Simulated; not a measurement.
# WSr2O6Co, r2SCAN: a self-consistent calculation at fixed positions

Program: an electronic-structure code (development build), plane waves with its own PAW datasets. The cell is strained, with displaced atoms. It was generated, and needn't be a real material.

## Input

Lengths are in Å, energies in eV and positions fractional. Keys for the starting density, mixing and convergence are left out.

```yaml
crystal:
  lattice:
    - [0.114439, 3.914456, 3.926908]
    - [3.88477, 0.135707, 3.90564]
    - [3.961171, 3.969589, 0.059306]
  atoms:
    - { symbol: W, position: [0.985247, 0.000803, 0.99282] }
    - { symbol: Sr, position: [0.261401, 0.230271, 0.231625] }
    - { symbol: Sr, position: [0.748041, 0.745546, 0.752357] }
    - { symbol: O, position: [0.750906, 0.253613, 0.249752] }
    - { symbol: O, position: [0.255447, 0.775621, 0.232033] }
    - { symbol: O, position: [0.268474, 0.74725, 0.739707] }
    - { symbol: O, position: [0.756944, 0.263592, 0.747942] }
    - { symbol: O, position: [0.259671, 0.234341, 0.766596] }
    - { symbol: O, position: [0.74098, 0.778411, 0.238824] }
    - { symbol: Co, position: [0.501063, 0.491334, 0.506995] }
kpoints:
  mp_grid: { grid: [4, 4, 4], shift: [0.0, 0.0, 0.5] }
magnetization:
  spin_polarized: false
scf:
  occupations: { method: fermi_dirac }
  lower_state_search: "off"
hamiltonian:
  pseudopotentials: { kind: paw }
  xc: r2scan
basis:
  ecutwfc: 500
```

## Result

- Free energy: -26059.3892 eV per cell, -2605.9389 eV per atom (its zero depends on the PAW datasets)
- Energy extrapolated to zero smearing: -26059.3131 eV per cell
- Valence electrons: 87
- k-points at the start of the run: 32
- Spin: not polarised

Electrons near each atom are the smooth valence density's integral over a sphere (radii in Å: W 1.40, Sr 1.40, O 0.95, Co 1.39). The spheres may overlap, only waves up to 11 Å⁻¹ are summed, and the values aren't ionic charges.

| Atom | Electrons |
|---|---|
| W 1 | 13.63 |
| Sr 2 | 8.10 |
| Sr 3 | 8.06 |
| O 4 | 5.79 |
| O 5 | 5.77 |
| O 6 | 5.80 |
| O 7 | 5.86 |
| O 8 | 5.79 |
| O 9 | 5.86 |
| Co 10 | 17.51 |

Long-wave Fourier components of the smooth valence density, as the integral over the cell of the density times exp(-iG·r), in electrons:

| h k l | d, Å | Re | Im |
|---|---|---|---|
| 1 1 1 | 4.594 | -5.47 | 1.01 |
| 0 0 1 | 4.502 | -2.56 | 1.11 |
| 1 0 0 | 4.416 | -6.41 | 0.94 |
| 0 1 0 | 4.384 | -2.32 | -0.92 |
| 1 1 0 | 3.886 | 21.0 | -0.99 |
| 1 0 1 | 3.870 | 20.9 | -0.44 |
| 0 1 1 | 3.862 | 21.2 | -2.52 |
| 1 1 2 | 2.804 | 18.2 | 1.58 |
| 2 1 1 | 2.771 | 18.1 | 2.95 |
| 1 2 1 | 2.752 | 17.8 | 2.21 |
| 1 0 -1 | 2.727 | 17.9 | -0.09 |
| 0 1 -1 | 2.715 | 18.2 | 2.52 |
| 1 -1 0 | 2.669 | 17.3 | -0.85 |
| 2 1 2 | 2.382 | -6.72 | 2.20 |

This state isn't known to be the ground state. Spin polarisation was switched off, and a magnetic state may lie much lower.
